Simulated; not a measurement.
# FeGa8Mg2, r2SCAN: a self-consistent calculation at fixed positions

Program: an electronic-structure code (development build), plane waves with its own PAW datasets. The cell is a known structure type with other elements put in, at an estimated volume. It was generated, and needn't be a real material.

## Input

Lengths are in Å, energies in eV and positions fractional. Keys for the starting density, mixing and convergence are left out.

```yaml
crystal:
  lattice:
    - [4.048476, 0.0, 0.0]
    - [0.0, 4.048476, 0.0]
    - [0.0, 0.0, 10.601778]
  atoms:
    - { symbol: Fe, position: [0.0, 0.0, 0.0] }
    - { symbol: Ga, position: [0.0, 0.5, 0.1085] }
    - { symbol: Ga, position: [0.5, 0.0, 0.1085] }
    - { symbol: Ga, position: [0.0, 0.5, 0.8915] }
    - { symbol: Ga, position: [0.5, 0.0, 0.8915] }
    - { symbol: Ga, position: [0.5, 0.5, 0.283] }
    - { symbol: Ga, position: [0.5, 0.5, 0.717] }
    - { symbol: Mg, position: [0.0, 0.0, 0.315] }
    - { symbol: Mg, position: [0.0, 0.0, 0.685] }
    - { symbol: Ga, position: [0.0, 0.5, 0.5] }
    - { symbol: Ga, position: [0.5, 0.0, 0.5] }
kpoints:
  mp_grid: { grid: [5, 5, 2], shift: [0.5, 0.5, 0.5] }
magnetization:
  spin_polarized: false
scf:
  occupations: { method: fermi_dirac }
  lower_state_search: "off"
hamiltonian:
  pseudopotentials: { kind: paw }
  xc: r2scan
basis:
  ecutwfc: 500
```

## Result

- Free energy: -38660.0220 eV per cell, -3514.5475 eV per atom (its zero depends on the PAW datasets)
- Energy extrapolated to zero smearing: -38659.9625 eV per cell
- Valence electrons: 140
- k-points at the start of the run: 6
- Spin: not polarised

Electrons near each atom are the smooth valence density's integral over a sphere (radii in Å: Fe 1.40, Ga 1.40, Mg 1.40). The spheres may overlap, only waves up to 11 Å⁻¹ are summed, and the values aren't ionic charges.

| Atom | Electrons |
|---|---|
| Fe 1 | 16.50 |
| Ga 2 | 12.38 |
| Ga 3 | 12.38 |
| Ga 4 | 12.38 |
| Ga 5 | 12.38 |
| Ga 6 | 12.01 |
| Ga 7 | 12.01 |
| Mg 8 | 8.86 |
| Mg 9 | 8.86 |
| Ga 10 | 11.90 |
| Ga 11 | 11.90 |

Long-wave Fourier components of the smooth valence density, as its integral over the cell times exp(-iG·r), in electrons:

| h k l | d, Å | Re | Im |
|---|---|---|---|
| 0 0 1 | 10.602 | 16.6 | 0.00 |
| 0 0 2 | 5.301 | 13.8 | 0.00 |
| 0 1 0 | 4.048 | 8.40 | 0.00 |
| 1 0 0 | 4.048 | 8.40 | 0.00 |
| 0 1 1 | 3.782 | 11.0 | 0.00 |
| 0 1 -1 | 3.782 | 11.0 | 0.00 |
| 1 0 1 | 3.782 | 11.0 | 0.00 |
| 1 0 -1 | 3.782 | 11.0 | 0.00 |
| 0 0 3 | 3.534 | 0.61 | 0.00 |
| 0 1 2 | 3.217 | 19.4 | 0.00 |
| 0 1 -2 | 3.217 | 19.4 | 0.00 |
| 1 0 2 | 3.217 | 19.4 | 0.00 |
| 1 0 -2 | 3.217 | 19.4 | 0.00 |
| 1 1 0 | 2.863 | -10.4 | 0.00 |

This state isn't known to be the ground state.
